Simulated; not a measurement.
# Bi2O4BrEr, PBE: a self-consistent calculation at fixed positions

Program: an electronic-structure code (development build), plane waves with its own PAW datasets. The cell is strained, with displaced atoms. It was generated, and needn't be a real material.

## Input

Lengths are in Å, energies in eV and positions fractional. Keys for the starting density, mixing and convergence are left out.

```yaml
crystal:
  lattice:
    - [3.852703, -0.027039, -0.093621]
    - [-0.027039, 3.930351, 0.048055]
    - [-0.221743, 0.11382, 8.934194]
  atoms:
    - { symbol: Bi, position: [0.478505, 0.439081, 0.717866] }
    - { symbol: Bi, position: [0.471536, 0.519149, 0.248449] }
    - { symbol: O, position: [0.513557, 0.022659, 0.843997] }
    - { symbol: O, position: [0.92574, 0.522661, 0.864579] }
    - { symbol: O, position: [0.479831, 0.978487, 0.139761] }
    - { symbol: O, position: [0.100436, 0.562616, 0.146607] }
    - { symbol: Br, position: [0.968594, 0.026582, 0.478338] }
    - { symbol: Er, position: [0.993018, 0.032729, 0.043788] }
kpoints:
  mp_grid: { grid: [5, 5, 2], shift: [0.0, 0.0, 0.0] }
magnetization:
  spin_polarized: false
scf:
  occupations: { method: fermi_dirac }
  lower_state_search: "off"
hamiltonian:
  pseudopotentials: { kind: paw }
  xc: pbe
basis:
  ecutwfc: 420
```

## Result

- Free energy: -41930.0272 eV per cell, -5241.2534 eV per atom (its zero depends on the PAW datasets)
- Energy extrapolated to zero smearing: -41929.7271 eV per cell
- Valence electrons: 83
- k-points at the start of the run: 26
- Spin: not polarised

Electrons near each atom are the smooth valence density's integral over a sphere (radii in Å: Bi 1.40, O 0.95, Br 1.40, Er 1.40). The spheres may overlap, only waves up to 11 Å⁻¹ are summed, and the values aren't ionic charges.

| Atom | Electrons |
|---|---|
| Bi 1 | 12.88 |
| Bi 2 | 13.82 |
| O 3 | 5.67 |
| O 4 | 5.59 |
| O 5 | 5.88 |
| O 6 | 6.14 |
| Br 7 | 6.08 |
| Er 8 | 20.34 |

Long-wave Fourier components of the smooth valence density, as its integral over the cell times exp(-iG·r), in electrons:

| h k l | d, Å | Re | Im |
|---|---|---|---|
| 0 0 1 | 8.924 | 25.3 | -6.55 |
| 0 0 2 | 4.462 | -6.05 | -12.4 |
| 0 1 0 | 3.929 | 2.01 | -3.95 |
| 1 0 0 | 3.849 | 0.00 | -2.34 |
| 0 1 1 | 3.629 | 18.6 | -3.94 |
| 1 0 -1 | 3.599 | 17.9 | 4.61 |
| 0 1 -1 | 3.564 | 7.58 | 3.53 |
| 1 0 1 | 3.473 | 8.20 | -5.09 |
| 1 0 -2 | 2.987 | 36.8 | 6.68 |
| 0 1 2 | 2.985 | 28.1 | -6.04 |
| 0 0 3 | 2.975 | -4.77 | -10.8 |
| 0 1 -2 | 2.914 | 28.0 | 2.66 |
| 1 0 2 | 2.846 | 23.7 | 0.62 |
| 1 -1 0 | 2.768 | 13.1 | 2.93 |

This state isn't known to be the ground state.
